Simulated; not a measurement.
# Ta6B12, PBE: a self-consistent calculation at fixed positions

Program: an electronic-structure code (development build), plane waves with its own PAW datasets. The cell is a slab in vacuum. It was generated, and needn't be a real material.

## Input

Lengths are in Å, energies in eV and positions fractional. Keys for the starting density, mixing and convergence are left out.

```yaml
crystal:
  lattice:
    - [4.476084, 0.0, 0.0]
    - [1.330285, 4.273942, 0.0]
    - [0.0, 0.0, 20.317615]
  atoms:
    - { symbol: Ta, position: [0.061904, 0.108877, 0.012409] }
    - { symbol: Ta, position: [0.480347, 0.496544, 0.085875] }
    - { symbol: Ta, position: [0.910643, 0.932518, 0.166906] }
    - { symbol: Ta, position: [0.297378, 0.359801, 0.216908] }
    - { symbol: Ta, position: [0.758886, 0.752754, 0.289403] }
    - { symbol: Ta, position: [0.16619, 0.117085, 0.359746] }
    - { symbol: B, position: [0.975707, 0.624995, 0.046235] }
    - { symbol: B, position: [0.340418, 0.080872, 0.111464] }
    - { symbol: B, position: [0.789661, 0.437528, 0.180311] }
    - { symbol: B, position: [0.230566, 0.862952, 0.264955] }
    - { symbol: B, position: [0.603952, 0.228785, 0.323393] }
    - { symbol: B, position: [0.0125, 0.681417, 0.386241] }
    - { symbol: B, position: [0.654526, 0.954469, 0.054958] }
    - { symbol: B, position: [0.038114, 0.367193, 0.112756] }
    - { symbol: B, position: [0.449934, 0.811401, 0.183367] }
    - { symbol: B, position: [0.851412, 0.199152, 0.254748] }
    - { symbol: B, position: [0.246865, 0.606535, 0.324856] }
    - { symbol: B, position: [0.73785, 0.985574, 0.399831] }
kpoints:
  mp_grid: { grid: [4, 4, 1], shift: [0.0, 0.0, 0.0] }
magnetization:
  spin_polarized: false
scf:
  occupations: { method: fermi_dirac }
  lower_state_search: "off"
hamiltonian:
  pseudopotentials: { kind: paw }
  xc: pbe
basis:
  ecutwfc: 420
```

## Result

- Free energy: -61465.2772 eV per cell, -3414.7376 eV per atom (its zero depends on the PAW datasets)
- Energy extrapolated to zero smearing: -61465.1556 eV per cell
- Valence electrons: 114
- k-points at the start of the run: 10
- Spin: not polarised

Electrons near each atom are the smooth valence density's integral over a sphere (radii in Å: Ta 1.40, B 1.15). The spheres may overlap, only waves up to 11 Å⁻¹ are summed, and the values aren't ionic charges.

| Atom | Electrons |
|---|---|
| Ta 1 | 11.18 |
| Ta 2 | 11.60 |
| Ta 3 | 11.86 |
| Ta 4 | 11.69 |
| Ta 5 | 11.87 |
| Ta 6 | 11.47 |
| B 7 | 3.21 |
| B 8 | 3.64 |
| B 9 | 3.54 |
| B 10 | 3.56 |
| B 11 | 3.29 |
| B 12 | 3.43 |
| B 13 | 3.17 |
| B 14 | 3.76 |
| B 15 | 3.34 |
| B 16 | 3.54 |
| B 17 | 3.63 |
| B 18 | 3.03 |

Long-wave Fourier components of the smooth valence density, as the integral over the cell of the density times exp(-iG·r), in electrons:

| h k l | d, Å | Re | Im |
|---|---|---|---|
| 0 0 1 | 20.318 | 26.3 | -79.2 |
| 0 0 2 | 10.159 | -18.3 | -12.8 |
| 0 0 3 | 6.772 | 13.6 | -7.72 |
| 0 0 4 | 5.079 | -2.61 | -12.4 |
| 0 1 0 | 4.274 | 8.73 | -4.40 |
| 1 0 0 | 4.274 | 11.4 | -5.09 |
| 0 1 1 | 4.182 | -2.23 | -8.29 |
| 0 1 -1 | 4.182 | -2.69 | -0.95 |
| 1 0 1 | 4.182 | -0.94 | -6.09 |
| 1 0 -1 | 4.182 | 2.84 | 3.69 |
| 0 0 5 | 4.064 | 5.81 | 0.83 |
| 0 1 2 | 3.939 | 1.00 | 2.51 |
| 0 1 -2 | 3.939 | 3.70 | -14.3 |
| 1 0 2 | 3.939 | 4.07 | 2.97 |

This state isn't known to be the ground state.
